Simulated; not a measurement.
# YAu3, a composed functional: a self-consistent calculation at fixed positions

Program: an electronic-structure code (development build), plane waves with its own PAW datasets. The cell is a known structure type with other elements put in, at an estimated volume, with no exact symmetry. It was generated, and needn't be a real material.

## Input

Lengths are in Å, energies in eV and positions fractional. Keys for the starting density, mixing and convergence are left out.

```yaml
crystal:
  lattice:
    - [4.45240808, 0.00116796, -0.03040004]
    - [0.00116796, 4.45414151, 0.0118968]
    - [-0.03040004, 0.0118968, 4.42113432]
  atoms:
    - { symbol: "Y", position: [0.944723, 0.990626, 0.990544] }
    - { symbol: Au, position: [0.007611, 0.508343, 0.467514] }
    - { symbol: Au, position: [0.524417, 0.025642, 0.460113] }
    - { symbol: Au, position: [0.463591, 0.491423, 0.002272] }
kpoints:
  mp_grid: { grid: [4, 4, 4], shift: [0.5, 0.0, 0.5] }
magnetization:
  spin_polarized: false
scf:
  occupations: { method: fermi_dirac }
  lower_state_search: "off"
hamiltonian:
  pseudopotentials: { kind: paw }
  xc: { exchange: r2scan, correlation: pbe }
basis:
  ecutwfc: 500
```

## Result

- Free energy: -43346.1080 eV per cell, -10836.5270 eV per atom (its zero depends on the PAW datasets)
- Energy extrapolated to zero smearing: -43346.0662 eV per cell
- Valence electrons: 68
- k-points at the start of the run: 32
- Spin: not polarised

Electrons near each atom are the smooth valence density's integral over a sphere (radii in Å: Y 1.40, Au 1.40). The spheres may overlap, only waves up to 11 Å⁻¹ are summed, and the values aren't ionic charges.

| Atom | Electrons |
|---|---|
| Y 1 | 8.75 |
| Au 2 | 17.81 |
| Au 3 | 17.84 |
| Au 4 | 17.81 |

Long-wave Fourier components of the smooth valence density, as its integral over the cell times exp(-iG·r), in electrons:

| h k l | d, Å | Re | Im |
|---|---|---|---|
| 0 1 0 | 4.454 | -7.95 | -1.99 |
| 1 0 0 | 4.452 | -7.69 | 0.73 |
| 0 0 1 | 4.421 | -7.03 | -6.60 |
| 1 0 -1 | 3.159 | -7.29 | -3.19 |
| 1 1 0 | 3.150 | -7.05 | 10.6 |
| 1 -1 0 | 3.148 | -7.20 | 3.59 |
| 0 1 1 | 3.146 | -6.89 | 0.85 |
| 0 1 -1 | 3.129 | -6.10 | 0.96 |
| 1 0 1 | 3.116 | -6.82 | -1.24 |
| 1 -1 -1 | 2.581 | 33.7 | -1.59 |
| 1 1 -1 | 2.572 | 31.6 | -4.01 |
| 1 1 1 | 2.558 | 33.3 | 4.98 |
| 1 -1 1 | 2.548 | 33.1 | 7.63 |
| 0 2 0 | 2.227 | 28.0 | -2.21 |

This state isn't known to be the ground state.
